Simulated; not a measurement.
# Fe2Ti2O8, revPBE: a self-consistent calculation at fixed positions

Program: an electronic-structure code (development build), plane waves with its own PAW datasets. The cell is a known structure type with other elements put in, at an estimated volume. It was generated, and needn't be a real material.

## Input

Lengths are in Å, energies in eV and positions fractional. Keys for the starting density, mixing and convergence are left out.

```yaml
crystal:
  lattice:
    - [4.64695463, 0.0, 0.0]
    - [0.0, 5.6756548, 0.0]
    - [-0.02629079, 0.0, 4.84273378]
  atoms:
    - { symbol: Fe, position: [0.0, 0.8119, 0.25] }
    - { symbol: Fe, position: [0.0, 0.1881, 0.75] }
    - { symbol: Ti, position: [0.5, 0.69182, 0.75] }
    - { symbol: Ti, position: [0.5, 0.30818, 0.25] }
    - { symbol: O, position: [0.2538, 0.6236, 0.4014] }
    - { symbol: O, position: [0.7462, 0.6236, 0.0986] }
    - { symbol: O, position: [0.7462, 0.3764, 0.5986] }
    - { symbol: O, position: [0.2538, 0.3764, 0.9014] }
    - { symbol: O, position: [0.7835, 0.895, 0.5603] }
    - { symbol: O, position: [0.2165, 0.895, 0.9397] }
    - { symbol: O, position: [0.2165, 0.105, 0.4397] }
    - { symbol: O, position: [0.7835, 0.105, 0.0603] }
kpoints:
  mp_grid: { grid: [4, 3, 4], shift: [0.5, 0.0, 0.5] }
magnetization:
  spin_polarized: false
scf:
  occupations: { method: fermi_dirac }
  lower_state_search: "off"
hamiltonian:
  pseudopotentials: { kind: paw }
  xc: revpbe
basis:
  ecutwfc: 420
```

## Result

- Free energy: -18524.8363 eV per cell, -1543.7364 eV per atom (its zero depends on the PAW datasets)
- Energy extrapolated to zero smearing: -18524.6307 eV per cell
- Valence electrons: 104
- k-points at the start of the run: 16
- Spin: not polarised

Electrons near each atom are the smooth valence density's integral over a sphere (radii in Å: Fe 1.40, Ti 1.40, O 0.95). The spheres may overlap, only waves up to 11 Å⁻¹ are summed, and the values aren't ionic charges.

| Atom | Electrons |
|---|---|
| Fe 1 | 17.16 |
| Fe 2 | 17.16 |
| Ti 3 | 11.13 |
| Ti 4 | 11.13 |
| O 5 | 5.68 |
| O 6 | 5.68 |
| O 7 | 5.68 |
| O 8 | 5.68 |
| O 9 | 5.64 |
| O 10 | 5.64 |
| O 11 | 5.64 |
| O 12 | 5.64 |

Long-wave Fourier components of the smooth valence density, as its integral over the cell times exp(-iG·r), in electrons:

| h k l | d, Å | Re | Im |
|---|---|---|---|
| 0 1 0 | 5.676 | 5.32 | 0.00 |
| 1 0 0 | 4.647 | 12.5 | 0.00 |
| 0 1 1 | 3.684 | 11.2 | 0.00 |
| 0 1 -1 | 3.684 | -11.2 | 0.00 |
| 1 1 0 | 3.595 | 18.5 | 0.00 |
| 1 -1 0 | 3.595 | 18.5 | 0.00 |
| 1 1 -1 | 2.893 | -32.5 | 0.00 |
| 1 -1 -1 | 2.893 | 32.5 | 0.00 |
| 1 1 1 | 2.881 | 31.9 | 0.00 |
| 1 -1 1 | 2.881 | -31.9 | 0.00 |
| 0 2 0 | 2.838 | -21.3 | 0.00 |
| 0 2 1 | 2.448 | 7.67 | 0.00 |
| 0 2 -1 | 2.448 | -7.67 | 0.00 |
| 1 2 0 | 2.422 | -4.32 | 0.00 |

This state isn't known to be the ground state.
